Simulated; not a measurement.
# Pd3Ta, a composed functional: a self-consistent calculation at fixed positions

Program: an electronic-structure code (development build), plane waves with its own PAW datasets. The cell is strained, with displaced atoms. It was generated, and needn't be a real material.

## Input

Lengths are in Å, energies in eV and positions fractional. Keys for the starting density, mixing and convergence are left out.

```yaml
crystal:
  lattice:
    - [-0.011357, 3.898826, 0.052861]
    - [3.91128, -0.011357, -0.009688]
    - [1.959922, 1.889389, -3.89703]
  atoms:
    - { symbol: Pd, position: [0.815284, 0.193819, 0.534255] }
    - { symbol: Pd, position: [0.251308, 0.689874, 0.518912] }
    - { symbol: Ta, position: [0.010092, 0.975986, 0.003454] }
    - { symbol: Pd, position: [0.554391, 0.412137, 0.028462] }
kpoints:
  mp_grid: { grid: [5, 5, 5], shift: [0.0, 0.0, 0.0] }
magnetization:
  spin_polarized: false
scf:
  occupations: { method: fermi_dirac }
  lower_state_search: "off"
hamiltonian:
  pseudopotentials: { kind: paw }
  xc:
    exchange: { pbe: { weight: 1.0, kappa: 0.704, mu: 0.2796 } }
    correlation: lda
basis:
  ecutwfc: 420
```

## Result

- Free energy: -31292.0687 eV per cell, -7823.0172 eV per atom (its zero depends on the PAW datasets)
- Energy extrapolated to zero smearing: -31292.0439 eV per cell
- Valence electrons: 67
- k-points at the start of the run: 63
- Spin: not polarised

Electrons near each atom are the smooth valence density's integral over a sphere (radii in Å: Pd 1.40, Ta 1.40). The spheres may overlap, only waves up to 11 Å⁻¹ are summed, and the values aren't ionic charges.

| Atom | Electrons |
|---|---|
| Pd 1 | 17.70 |
| Pd 2 | 17.67 |
| Ta 3 | 11.32 |
| Pd 4 | 17.68 |

Long-wave Fourier components of the smooth valence density, as the integral over the cell of the density times exp(-iG·r), in electrons:

| h k l | d, Å | Re | Im |
|---|---|---|---|
| 0 0 1 | 3.917 | -5.22 | 1.97 |
| 1 0 0 | 3.529 | 0.52 | 2.84 |
| 0 1 1 | 3.506 | -2.94 | -3.48 |
| 0 1 0 | 3.493 | -3.78 | -5.81 |
| 1 0 1 | 3.452 | -9.57 | 8.16 |
| 1 -1 0 | 2.769 | -5.38 | 1.91 |
| 1 1 1 | 2.753 | -4.28 | 0.96 |
| 1 -1 -1 | 2.286 | 27.3 | -13.7 |
| 1 1 0 | 2.269 | 30.0 | 4.91 |
| 1 -1 1 | 2.237 | 20.6 | -20.0 |
| 1 1 2 | 2.236 | 29.0 | -4.01 |
| 1 0 -1 | 2.198 | -6.80 | 1.36 |
| 0 1 2 | 2.177 | -6.01 | -1.28 |
| 0 1 -1 | 2.167 | -2.74 | -5.23 |

This state isn't known to be the ground state.
